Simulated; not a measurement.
# Ba2Ge2, PBE: a self-consistent calculation at fixed positions

Program: an electronic-structure code (development build), plane waves with its own PAW datasets. The cell is a known structure type with other elements put in, then strained and with its atoms displaced. It was generated, and needn't be a real material.

## Input

Lengths are in Å, energies in eV and positions fractional. Keys for the starting density, mixing and convergence are left out.

```yaml
crystal:
  lattice:
    - [5.175626, -0.057572, -0.009008]
    - [2.656108, -5.754121, -0.077983]
    - [0.007401, -0.050891, -4.02155]
  atoms:
    - { symbol: Ba, position: [0.156571, 0.714418, 0.781952] }
    - { symbol: Ba, position: [0.871526, 0.267975, 0.264439] }
    - { symbol: Ge, position: [0.447858, 0.123092, 0.734967] }
    - { symbol: Ge, position: [0.556858, 0.904419, 0.257345] }
kpoints:
  mp_grid: { grid: [4, 3, 5], shift: [0.5, 0.0, 0.0] }
magnetization:
  spin_polarized: false
scf:
  occupations: { method: fermi_dirac }
  lower_state_search: "off"
hamiltonian:
  pseudopotentials: { kind: paw }
  xc: pbe
basis:
  ecutwfc: 420
```

## Result

- Free energy: -20490.8553 eV per cell, -5122.7138 eV per atom (its zero depends on the PAW datasets)
- Energy extrapolated to zero smearing: -20490.8332 eV per cell
- Valence electrons: 48
- k-points at the start of the run: 30
- Spin: not polarised

Electrons near each atom are the smooth valence density's integral over a sphere (radii in Å: Ba 1.40, Ge 1.40). The spheres may overlap, only waves up to 11 Å⁻¹ are summed, and the values aren't ionic charges.

| Atom | Electrons |
|---|---|
| Ba 1 | 7.39 |
| Ba 2 | 7.42 |
| Ge 3 | 13.12 |
| Ge 4 | 13.10 |

Long-wave Fourier components of the smooth valence density, as its integral over the cell times exp(-iG·r), in electrons:

| h k l | d, Å | Re | Im |
|---|---|---|---|
| 0 1 0 | 5.723 | 16.9 | -1.81 |
| 1 1 0 | 4.756 | -14.0 | 1.99 |
| 1 0 0 | 4.675 | -14.7 | -0.34 |
| 0 0 1 | 4.021 | -1.03 | -0.13 |
| 0 1 1 | 3.330 | 4.07 | -0.03 |
| 0 1 -1 | 3.251 | -6.58 | 3.08 |
| 1 2 0 | 3.105 | -16.0 | 1.74 |
| 1 1 1 | 3.091 | -10.5 | 1.32 |
| 1 0 -1 | 3.060 | -10.6 | -0.09 |
| 1 1 -1 | 3.050 | 13.4 | -0.39 |
| 1 -1 0 | 3.038 | -16.0 | 0.16 |
| 1 0 1 | 3.037 | 13.5 | -1.24 |
| 0 2 0 | 2.861 | -2.50 | -1.26 |
| 2 1 0 | 2.587 | 22.1 | -2.61 |

This state isn't known to be the ground state.
